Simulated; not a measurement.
# Cd2Rh2, PBE: a self-consistent calculation at fixed positions

Program: an electronic-structure code (development build), plane waves with its own PAW datasets. The cell is a known structure type with other elements put in, at an estimated volume. It was generated, and needn't be a real material.

## Input

Lengths are in Å, energies in eV and positions fractional. Keys for the starting density, mixing and convergence are left out.

```yaml
crystal:
  lattice:
    - [3.584242, 0.0, 0.0]
    - [-1.792121, 3.10405, 0.0]
    - [0.0, 0.0, 5.814913]
  atoms:
    - { symbol: Cd, position: [0.33333, 0.66667, 0.0] }
    - { symbol: Cd, position: [0.66666, 0.33333, 0.5] }
    - { symbol: Rh, position: [0.33333, 0.66667, 0.3781] }
    - { symbol: Rh, position: [0.66666, 0.33333, 0.8781] }
kpoints:
  mp_grid: { grid: [6, 6, 3], shift: [0.0, 0.0, 0.0] }
magnetization:
  spin_polarized: false
scf:
  occupations: { method: tetrahedron }
  lower_state_search: "off"
hamiltonian:
  pseudopotentials: { kind: paw }
  xc: pbe
basis:
  ecutwfc: 420
```

## Result

- Free energy: -29301.6954 eV per cell, -7325.4238 eV per atom (its zero depends on the PAW datasets)
- Valence electrons: 74
- k-points at the start of the run: 14
- Spin: not polarised

Electrons near each atom are the smooth valence density's integral over a sphere (radii in Å: Cd 1.40, Rh 1.40). The spheres may overlap, only waves up to 11 Å⁻¹ are summed, and the values aren't ionic charges.

| Atom | Electrons |
|---|---|
| Cd 1 | 20.15 |
| Cd 2 | 20.15 |
| Rh 3 | 17.31 |
| Rh 4 | 17.31 |

Long-wave Fourier components of the smooth valence density, as its integral over the cell times exp(-iG·r), in electrons:

| h k l | d, Å | Re | Im |
|---|---|---|---|
| 0 1 0 | 3.104 | -24.8 | 0.00 |
| 1 0 0 | 3.104 | -24.8 | 0.00 |
| 1 -1 0 | 3.104 | -24.8 | 0.00 |
| 0 0 2 | 2.908 | 27.1 | 21.0 |
| 0 1 1 | 2.738 | 11.9 | 9.35 |
| 0 1 -1 | 2.738 | -11.9 | 9.35 |
| 1 0 1 | 2.738 | -11.9 | -9.35 |
| 1 0 -1 | 2.738 | 11.9 | -9.35 |
| 1 -1 1 | 2.738 | 11.9 | 9.35 |
| 1 -1 -1 | 2.738 | -11.9 | 9.35 |
| 0 1 2 | 2.122 | -10.2 | -7.39 |
| 0 1 -2 | 2.122 | -10.2 | 7.39 |
| 1 0 2 | 2.122 | -10.2 | -7.39 |
| 1 0 -2 | 2.122 | -10.2 | 7.39 |

This state isn't known to be the ground state.
